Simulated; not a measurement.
# O2Sb4Ba4Mn4, PBE: a self-consistent calculation at fixed positions

Program: an electronic-structure code (development build), plane waves with its own PAW datasets. The cell is strained, with displaced atoms. It was generated, and needn't be a real material.

## Input

Lengths are in Å, energies in eV and positions fractional. Keys for the starting density, mixing and convergence are left out.

```yaml
crystal:
  lattice:
    - [4.908269, 0.060341, 0.171206]
    - [-2.401877, 4.011392, 0.046437]
    - [0.728442, 0.648709, 20.21215]
  atoms:
    - { symbol: O, position: [0.384052, 0.657452, 0.742446] }
    - { symbol: O, position: [0.659016, 0.300172, 0.251164] }
    - { symbol: Sb, position: [0.333632, 0.656751, 0.391985] }
    - { symbol: Sb, position: [0.693963, 0.33246, 0.891838] }
    - { symbol: Sb, position: [0.301953, 0.641692, 0.120214] }
    - { symbol: Sb, position: [0.699903, 0.411704, 0.623639] }
    - { symbol: Ba, position: [0.013661, 0.074036, 0.243006] }
    - { symbol: Ba, position: [0.031529, 0.065038, 0.74507] }
    - { symbol: Ba, position: [0.913063, 0.938683, 0.005082] }
    - { symbol: Ba, position: [0.937127, 0.00015, 0.484172] }
    - { symbol: Mn, position: [0.314223, 0.716133, 0.646165] }
    - { symbol: Mn, position: [0.598354, 0.29706, 0.154769] }
    - { symbol: Mn, position: [0.344837, 0.684234, 0.844017] }
    - { symbol: Mn, position: [0.683768, 0.287838, 0.349573] }
kpoints:
  mp_grid: { grid: [4, 5, 1], shift: [0.5, 0.0, 0.0] }
magnetization:
  spin_polarized: false
scf:
  occupations: { method: fermi_dirac }
  lower_state_search: "off"
hamiltonian:
  pseudopotentials: { kind: paw }
  xc: pbe
basis:
  ecutwfc: 420
```

## Result

- Free energy: -66465.8076 eV per cell, -4747.5577 eV per atom (its zero depends on the PAW datasets)
- Energy extrapolated to zero smearing: -66465.3417 eV per cell
- Valence electrons: 172
- k-points at the start of the run: 10
- Spin: not polarised

Electrons near each atom are the smooth valence density's integral over a sphere (radii in Å: O 0.95, Sb 1.40, Ba 1.40, Mn 1.40). The spheres may overlap, only waves up to 11 Å⁻¹ are summed, and the values aren't ionic charges.

| Atom | Electrons |
|---|---|
| O 1 | 5.59 |
| O 2 | 5.60 |
| Sb 3 | 13.17 |
| Sb 4 | 13.07 |
| Sb 5 | 13.15 |
| Sb 6 | 13.11 |
| Ba 7 | 7.45 |
| Ba 8 | 7.43 |
| Ba 9 | 7.35 |
| Ba 10 | 7.38 |
| Mn 11 | 14.25 |
| Mn 12 | 14.32 |
| Mn 13 | 14.12 |
| Mn 14 | 14.25 |

Long-wave Fourier components of the smooth valence density, as its integral over the cell times exp(-iG·r), in electrons:

| h k l | d, Å | Re | Im |
|---|---|---|---|
| 0 0 1 | 20.144 | -1.03 | -1.21 |
| 0 0 2 | 10.072 | -23.9 | -1.53 |
| 0 0 3 | 6.715 | 0.49 | -2.88 |
| 0 0 4 | 5.036 | -50.9 | 11.3 |
| 1 0 0 | 4.228 | -29.2 | 2.06 |
| 1 0 1 | 4.218 | 11.0 | 2.04 |
| 1 -1 0 | 4.147 | -34.0 | 5.73 |
| 1 -1 1 | 4.083 | -9.85 | -1.23 |
| 1 0 -1 | 4.062 | -16.0 | -2.17 |
| 1 -1 -1 | 4.041 | 14.2 | -2.58 |
| 1 0 2 | 4.035 | 5.12 | 6.55 |
| 0 1 0 | 4.035 | -26.1 | -1.20 |
| 0 0 5 | 4.029 | 4.09 | -4.17 |
| 0 1 1 | 4.005 | -24.8 | -7.11 |

This state isn't known to be the ground state.
